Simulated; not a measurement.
# Tl2, r2SCAN0: a self-consistent calculation at fixed positions

Program: an electronic-structure code (development build), plane waves with its own PAW datasets. The system is an isolated atom, molecule or cluster in a periodic box.

## Input

Lengths are in Å, energies in eV and positions fractional. Keys for the starting density, mixing and convergence are left out.

```yaml
crystal:
  lattice:
    - [11.459593, 0.0, 0.0]
    - [0.0, 12.795356, 0.0]
    - [0.0, 0.0, 14.154208]
  atoms:
    - { symbol: Tl, position: [0.502310246, 0.45544262, 0.596216972], spin: 1.0 }
    - { symbol: Tl, position: [0.497689754, 0.54455738, 0.403783028], spin: 1.0 }
kpoints:
  mp_grid: { grid: [1, 1, 1], shift: [0, 0, 0] }
magnetization:
  spin_polarized: true
scf:
  occupations: { method: fermi_dirac, width: 0.0441 }
hamiltonian:
  pseudopotentials: { kind: paw }
  xc: r2scan0
basis:
  ecutwfc: 500
```

## Result

- Free energy: -22909.0652 eV per cell, -11454.5326 eV per atom (its zero depends on the PAW datasets)
- Energy extrapolated to zero smearing: -22909.0652 eV per cell
- Valence electrons: 26
- k-points at the start of the run: 1
- Spin: collinear
- Total spin moment of the cell: about 2.0 μB

Electrons near each atom are the smooth valence density's integral over a sphere (radii in Å: Tl 1.40). The spheres may overlap, only waves up to 11 Å⁻¹ are summed, and the values aren't ionic charges. The spin moments are the program's own, from other spheres that don't overlap.

| Atom | Electrons | Spin moment, μB |
|---|---|---|
| Tl 1 | 11.21 | 0.22 |
| Tl 2 | 11.21 | 0.22 |

Long-wave Fourier components of the smooth valence density, as its integral over the cell times exp(-iG·r), in electrons:

| h k l | d, Å | Re | Im |
|---|---|---|---|
| 0 0 1 | 14.154 | -20.6 | 0.00 |
| 0 1 0 | 12.795 | -24.0 | 0.00 |
| 1 0 0 | 11.460 | -24.7 | 0.00 |
| 0 1 1 | 9.492 | 22.8 | 0.00 |
| 0 1 -1 | 9.492 | 15.2 | 0.00 |
| 1 0 1 | 8.906 | 19.4 | 0.00 |
| 1 0 -1 | 8.906 | 19.9 | 0.00 |
| 1 1 0 | 8.537 | 22.7 | 0.00 |
| 1 -1 0 | 8.537 | 22.9 | 0.00 |
| 1 1 1 | 7.310 | -21.5 | 0.00 |
| 1 1 -1 | 7.310 | -14.7 | 0.00 |
| 1 -1 1 | 7.310 | -14.3 | 0.00 |
| 1 -1 -1 | 7.310 | -22.1 | 0.00 |
| 0 0 2 | 7.077 | 7.99 | 0.00 |

This state isn't known to be the ground state.
